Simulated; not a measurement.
# EuCl2, LDA +U with spin-orbit coupling: a self-consistent calculation at fixed positions

Program: an electronic-structure code (development build), plane waves with its own PAW datasets. The cell is a known structure type with other elements put in, at an estimated volume. It was generated, and needn't be a real material.

## Input

Lengths are in Å, energies in eV and positions fractional. Keys for the starting density, mixing and convergence are left out.

```yaml
crystal:
  lattice:
    - [0.0, 3.4201884, 3.4201884]
    - [3.4201884, 0.0, 3.4201884]
    - [3.4201884, 3.4201884, 0.0]
  atoms:
    - { symbol: Eu, position: [0.0, 0.0, 0.0] }
    - { symbol: Cl, position: [0.25, 0.25, 0.25] }
    - { symbol: Cl, position: [0.75, 0.75, 0.75] }
kpoints:
  mp_grid: { grid: [5, 5, 5], shift: [0.0, 0.0, 0.0] }
magnetization:
  noncollinear: true
  spin_orbit: true
scf:
  occupations: { method: gaussian, width: 0.0341 }
hamiltonian:
  pseudopotentials: { kind: paw_fr }
  xc: lda
  hubbard:
    projectors: all-electron-ortho-atomic
    sites: [{ species: Eu, l: f, u: 6.94, j: 0.51 }]
basis:
  ecutwfc: 420
```

## Result

- Free energy: -10664.1247 eV per cell, -3554.7082 eV per atom (its zero depends on the PAW datasets)
- Energy extrapolated to zero smearing: -10664.1197 eV per cell
- Valence electrons: 31
- k-points at the start of the run: 10
- Spin: spinor wavefunctions, with every site's spin moment under 0.01 μB

Electrons near each atom are the smooth valence density's integral over a sphere (radii in Å: Eu 1.40, Cl 1.28). The spheres may overlap, only waves up to 11 Å⁻¹ are summed, and the values aren't ionic charges.

| Atom | Electrons |
|---|---|
| Eu 1 | 14.63 |
| Cl 2 | 6.22 |
| Cl 3 | 6.22 |

Eigenvalues of the Hubbard occupation matrices (spin and orbital together):

- Eu 1 4f: 0.00 0.00 0.00 0.00 0.01 0.01 0.25 0.25 1.00 1.00 1.00 1.00 1.00 1.00

Long-wave Fourier components of the smooth valence density, as the integral over the cell of the density times exp(-iG·r), in electrons:

| h k l | d, Å | Re | Im |
|---|---|---|---|
| 0 0 1 | 3.949 | 11.7 | 0.00 |
| 0 1 0 | 3.949 | 11.7 | 0.00 |
| 1 0 0 | 3.949 | 11.7 | 0.00 |
| 1 1 1 | 3.949 | 11.7 | 0.00 |
| 0 1 1 | 3.420 | 2.41 | 0.00 |
| 1 0 1 | 3.420 | 2.41 | 0.00 |
| 1 1 0 | 3.420 | 2.41 | 0.00 |
| 1 -1 0 | 2.418 | 12.5 | 0.00 |
| 0 1 -1 | 2.418 | 12.5 | 0.00 |
| 1 0 -1 | 2.418 | 12.5 | 0.00 |
| 1 1 2 | 2.418 | 12.5 | 0.00 |
| 1 2 1 | 2.418 | 12.5 | 0.00 |
| 2 1 1 | 2.418 | 12.5 | 0.00 |
| 1 -1 1 | 2.062 | 6.22 | 0.00 |

A later search on this cell and these settings reached a state 1896 meV per atom lower, so the state above isn't the ground state.
